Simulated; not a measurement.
# N6Cu4, a composed functional: a self-consistent calculation at fixed positions

Program: an electronic-structure code (development build), plane waves with its own PAW datasets. The cell is a known structure type with other elements put in, at an estimated volume. It was generated, and needn't be a real material.

## Input

Lengths are in Å, energies in eV and positions fractional. Keys for the starting density, mixing and convergence are left out.

```yaml
crystal:
  lattice:
    - [5.03844369, 0.0, 0.0]
    - [-2.51922134, 4.36342072, 0.0]
    - [0.0, -2.9089438, 4.44289567]
  atoms:
    - { symbol: "N", position: [0.25, 0.856, 0.75] }
    - { symbol: "N", position: [0.894, 0.144, 0.75] }
    - { symbol: "N", position: [0.606, 0.5, 0.75] }
    - { symbol: "N", position: [0.75, 0.144, 0.25] }
    - { symbol: "N", position: [0.106, 0.856, 0.25] }
    - { symbol: "N", position: [0.394, 0.5, 0.25] }
    - { symbol: Cu, position: [0.3527, 0.7054, 0.0581] }
    - { symbol: Cu, position: [0.1473, 0.2946, 0.4419] }
    - { symbol: Cu, position: [0.6473, 0.2946, 0.9419] }
    - { symbol: Cu, position: [0.8527, 0.7054, 0.5581] }
kpoints:
  mp_grid: { grid: [4, 5, 4], shift: [0.0, 0.5, 0.5] }
magnetization:
  spin_polarized: false
scf:
  occupations: { method: cold, width: 0.1056 }
  lower_state_search: "off"
hamiltonian:
  pseudopotentials: { kind: paw }
  xc: { exchange: { slater: 0.44, rpw86: 0.56 }, correlation: vwn5 }
basis:
  ecutwfc: 420
```

## Result

- Free energy: -28812.7587 eV per cell, -2881.2759 eV per atom (its zero depends on the PAW datasets)
- Energy extrapolated to zero smearing: -28812.7553 eV per cell
- Valence electrons: 106
- k-points at the start of the run: 40
- Spin: not polarised

Electrons near each atom are the smooth valence density's integral over a sphere (radii in Å: N 1.02, Cu 1.40). The spheres may overlap, only waves up to 11 Å⁻¹ are summed, and the values aren't ionic charges.

| Atom | Electrons |
|---|---|
| N 1 | 4.72 |
| N 2 | 4.72 |
| N 3 | 4.72 |
| N 4 | 4.72 |
| N 5 | 4.72 |
| N 6 | 4.72 |
| Cu 7 | 19.61 |
| Cu 8 | 19.61 |
| Cu 9 | 19.61 |
| Cu 10 | 19.61 |

Long-wave Fourier components of the smooth valence density, as its integral over the cell times exp(-iG·r), in electrons:

| h k l | d, Å | Re | Im |
|---|---|---|---|
| 1 0 -1 | 3.651 | -15.3 | 0.00 |
| 1 -1 1 | 3.651 | -15.3 | 0.00 |
| 0 1 0 | 3.651 | -15.3 | 0.00 |
| 0 1 -2 | 2.648 | -47.3 | 0.00 |
| 1 0 1 | 2.648 | -47.3 | 0.00 |
| 1 -1 -1 | 2.648 | -47.3 | 0.00 |
| 1 1 -1 | 2.519 | 44.5 | 0.00 |
| 1 -2 1 | 2.519 | 44.5 | 0.00 |
| 2 -1 0 | 2.519 | 44.5 | 0.00 |
| 0 0 2 | 2.221 | 22.0 | 0.00 |
| 1 1 0 | 2.191 | 11.9 | 0.00 |
| 1 1 -2 | 2.191 | -11.9 | 0.00 |
| 1 -2 0 | 2.191 | -11.9 | 0.00 |
| 1 -2 2 | 2.191 | 11.9 | 0.00 |

This state isn't known to be the ground state.
